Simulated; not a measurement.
# Hg2Tl4Sn, r2SCAN: a self-consistent calculation at fixed positions

Program: an electronic-structure code (development build), plane waves with its own PAW datasets. The cell is a known structure type with other elements put in, at an estimated volume. It was generated, and needn't be a real material.

## Input

Lengths are in Å, energies in eV and positions fractional. Keys for the starting density, mixing and convergence are left out.

```yaml
crystal:
  lattice:
    - [0.0, 5.992152, 0.0]
    - [5.992152, 0.0, 0.0]
    - [2.996076, 2.996076, -5.993708]
  atoms:
    - { symbol: Hg, position: [0.5, 0.5, 0.0] }
    - { symbol: Hg, position: [0.25, 0.75, 0.5] }
    - { symbol: Tl, position: [0.876, 0.3123, 0.7792] }
    - { symbol: Tl, position: [0.6877, 0.6552, 0.2208] }
    - { symbol: Tl, position: [0.3448, 0.9085, 0.7792] }
    - { symbol: Tl, position: [0.0915, 0.124, 0.2208] }
    - { symbol: Sn, position: [0.75, 0.25, 0.5] }
kpoints:
  mp_grid: { grid: [4, 4, 3], shift: [0.0, 0.0, 0.5] }
magnetization:
  spin_polarized: false
scf:
  occupations: { method: fermi_dirac, width: 0.0225 }
  lower_state_search: "off"
hamiltonian:
  pseudopotentials: { kind: paw }
  xc: r2scan
basis:
  ecutwfc: 500
```

## Result

- Free energy: -79524.9360 eV per cell, -11360.7051 eV per atom (its zero depends on the PAW datasets)
- Energy extrapolated to zero smearing: -79524.9334 eV per cell
- Valence electrons: 106
- k-points at the start of the run: 26
- Spin: not polarised

Electrons near each atom are the smooth valence density's integral over a sphere (radii in Å: Hg 1.40, Tl 1.40, Sn 1.40). The spheres may overlap, only waves up to 11 Å⁻¹ are summed, and the values aren't ionic charges.

| Atom | Electrons |
|---|---|
| Hg 1 | 18.73 |
| Hg 2 | 18.66 |
| Tl 3 | 11.40 |
| Tl 4 | 11.39 |
| Tl 5 | 11.40 |
| Tl 6 | 11.39 |
| Sn 7 | 12.58 |

Long-wave Fourier components of the smooth valence density, as its integral over the cell times exp(-iG·r), in electrons:

| h k l | d, Å | Re | Im |
|---|---|---|---|
| 0 0 1 | 5.994 | -3.96 | 0.00 |
| 0 1 0 | 5.360 | -10.7 | 2.85 |
| 0 1 1 | 5.360 | -10.7 | -2.86 |
| 1 0 0 | 5.360 | -10.7 | -2.86 |
| 1 0 1 | 5.360 | -10.7 | 2.85 |
| 1 1 1 | 4.237 | -9.34 | 0.00 |
| 1 -1 0 | 4.237 | -9.38 | 0.00 |
| 1 1 0 | 3.460 | 37.1 | -29.6 |
| 1 1 2 | 3.460 | 37.1 | 29.5 |
| 1 -1 1 | 3.460 | 37.1 | -29.5 |
| 1 -1 -1 | 3.460 | 37.1 | 29.5 |
| 0 1 2 | 3.324 | -16.5 | 7.25 |
| 0 1 -1 | 3.324 | -16.5 | -7.25 |
| 1 0 2 | 3.324 | -16.5 | -7.25 |

This state isn't known to be the ground state.
